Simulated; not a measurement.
# Cu2P2Li4, r2SCAN: a self-consistent calculation at fixed positions

Program: an electronic-structure code (development build), plane waves with its own PAW datasets. The cell is strained, with displaced atoms. It was generated, and needn't be a real material.

## Input

Lengths are in Å, energies in eV and positions fractional. Keys for the starting density, mixing and convergence are left out.

```yaml
crystal:
  lattice:
    - [4.215856, 0.11769, -0.12747]
    - [-2.006006, 3.457618, 0.010079]
    - [-0.242735, -0.11798, 8.124891]
  atoms:
    - { symbol: Cu, position: [0.953111, 0.974441, 0.249619] }
    - { symbol: Cu, position: [0.996916, 0.009559, 0.750144] }
    - { symbol: P, position: [0.618146, 0.343661, 0.246654] }
    - { symbol: P, position: [0.354513, 0.64729, 0.766106] }
    - { symbol: Li, position: [0.67, 0.332153, 0.577364] }
    - { symbol: Li, position: [0.320624, 0.64012, 0.094142] }
    - { symbol: Li, position: [0.685575, 0.354865, 0.921484] }
    - { symbol: Li, position: [0.323042, 0.665329, 0.388966] }
kpoints:
  mp_grid: { grid: [5, 5, 3], shift: [0.0, 0.0, 0.0] }
magnetization:
  spin_polarized: false
scf:
  occupations: { method: fermi_dirac }
  lower_state_search: "off"
hamiltonian:
  pseudopotentials: { kind: paw }
  xc: r2scan
basis:
  ecutwfc: 500
```

## Result

- Free energy: -15605.6797 eV per cell, -1950.7100 eV per atom (its zero depends on the PAW datasets)
- Energy extrapolated to zero smearing: -15605.6729 eV per cell
- Valence electrons: 60
- k-points at the start of the run: 38
- Spin: not polarised

Electrons near each atom are the smooth valence density's integral over a sphere (radii in Å: Cu 1.40, P 1.39, Li 1.40). The spheres may overlap, only waves up to 11 Å⁻¹ are summed, and the values aren't ionic charges.

| Atom | Electrons |
|---|---|
| Cu 1 | 18.66 |
| Cu 2 | 18.61 |
| P 3 | 4.70 |
| P 4 | 4.59 |
| Li 5 | 2.66 |
| Li 6 | 2.85 |
| Li 7 | 2.75 |
| Li 8 | 2.83 |

Long-wave Fourier components of the smooth valence density, as the integral over the cell of the density times exp(-iG·r), in electrons:

| h k l | d, Å | Re | Im |
|---|---|---|---|
| 0 0 1 | 8.111 | 0.78 | -0.70 |
| 0 0 2 | 4.056 | -34.9 | 0.58 |
| 1 0 0 | 3.700 | 23.7 | 4.60 |
| 1 -1 0 | 3.523 | 26.0 | 3.29 |
| 0 1 0 | 3.511 | 23.5 | 1.41 |
| 1 0 -1 | 3.453 | -3.93 | -1.44 |
| 1 0 1 | 3.285 | 3.52 | 0.98 |
| 1 -1 -1 | 3.274 | 0.03 | 0.31 |
| 0 1 -1 | 3.255 | -3.84 | -0.15 |
| 0 1 1 | 3.191 | 2.78 | 0.64 |
| 1 -1 1 | 3.190 | 0.54 | 0.41 |
| 1 0 -2 | 2.828 | -27.3 | -3.23 |
| 1 -1 -2 | 2.708 | -28.2 | -3.41 |
| 0 0 3 | 2.704 | -0.12 | 0.35 |

This state isn't known to be the ground state.
